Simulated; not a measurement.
# Yb4Mg2S8, a composed functional: a self-consistent calculation at fixed positions

Program: an electronic-structure code (development build), plane waves with its own PAW datasets. The cell matches entry 1536470 of the Crystallography Open Database, at 0.989 times its volume per atom.

## Input

Lengths are in Å, energies in eV and positions fractional. Keys for the starting density, mixing and convergence are left out.

```yaml
crystal:
  lattice:
    - [0.0, 5.45851, 5.45851]
    - [5.45851, 0.0, 5.45851]
    - [5.45851, 5.45851, 0.0]
  atoms:
    - { symbol: Yb, position: [0.625, 0.625, 0.625] }
    - { symbol: Yb, position: [0.125, 0.625, 0.625] }
    - { symbol: Yb, position: [0.625, 0.625, 0.125] }
    - { symbol: Yb, position: [0.625, 0.125, 0.625] }
    - { symbol: Mg, position: [0.0, 0.0, 0.0] }
    - { symbol: Mg, position: [0.25, 0.25, 0.25] }
    - { symbol: S, position: [0.377, 0.377, 0.377] }
    - { symbol: S, position: [0.381, 0.873, 0.873] }
    - { symbol: S, position: [0.377, 0.377, 0.869] }
    - { symbol: S, position: [0.873, 0.381, 0.873] }
    - { symbol: S, position: [0.869, 0.377, 0.377] }
    - { symbol: S, position: [0.873, 0.873, 0.873] }
    - { symbol: S, position: [0.377, 0.869, 0.377] }
    - { symbol: S, position: [0.873, 0.873, 0.381] }
kpoints:
  mp_grid: { grid: [3, 3, 3], shift: [0.0, 0.0, 0.0] }
magnetization:
  spin_polarized: false
scf:
  occupations: { method: gaussian, width: 0.0316 }
  lower_state_search: standard
hamiltonian:
  pseudopotentials: { kind: paw }
  xc: { exchange: r2scan, correlation: pbe }
basis:
  ecutwfc: 500
```

## Result

- Free energy: -66341.1707 eV per cell, -4738.6550 eV per atom (its zero depends on the PAW datasets)
- Energy extrapolated to zero smearing: -66341.1653 eV per cell
- Valence electrons: 164
- k-points at the start of the run: 4
- Spin: not polarised

Electrons near each atom are the smooth valence density's integral over a sphere (radii in Å: Yb 1.40, Mg 1.40, S 1.32). The spheres may overlap, only waves up to 11 Å⁻¹ are summed, and the values aren't ionic charges.

| Atom | Electrons |
|---|---|
| Yb 1 | 21.99 |
| Yb 2 | 21.99 |
| Yb 3 | 21.99 |
| Yb 4 | 21.99 |
| Mg 5 | 9.13 |
| Mg 6 | 9.13 |
| S 7 | 5.45 |
| S 8 | 5.45 |
| S 9 | 5.45 |
| S 10 | 5.45 |
| S 11 | 5.45 |
| S 12 | 5.45 |
| S 13 | 5.45 |
| S 14 | 5.45 |

Long-wave Fourier components of the smooth valence density, as its integral over the cell times exp(-iG·r), in electrons:

| h k l | d, Å | Re | Im |
|---|---|---|---|
| 1 1 1 | 6.303 | -22.0 | -22.0 |
| 0 1 0 | 6.303 | -22.0 | 22.0 |
| 1 0 0 | 6.303 | -22.0 | 22.0 |
| 0 0 1 | 6.303 | -22.0 | 22.0 |
| 1 1 2 | 3.860 | 15.5 | 0.00 |
| 1 -1 0 | 3.860 | 15.5 | 0.00 |
| 1 2 1 | 3.860 | 15.5 | 0.00 |
| 2 1 1 | 3.860 | 15.5 | 0.00 |
| 0 1 -1 | 3.860 | 15.5 | 0.00 |
| 1 0 -1 | 3.860 | 15.5 | 0.00 |
| 0 2 1 | 3.292 | 31.6 | 31.6 |
| 1 2 2 | 3.292 | 31.6 | -31.6 |
| 1 -1 1 | 3.292 | 31.6 | -31.6 |
| 1 -1 -1 | 3.292 | 31.6 | 31.6 |

This state isn't known to be the ground state.
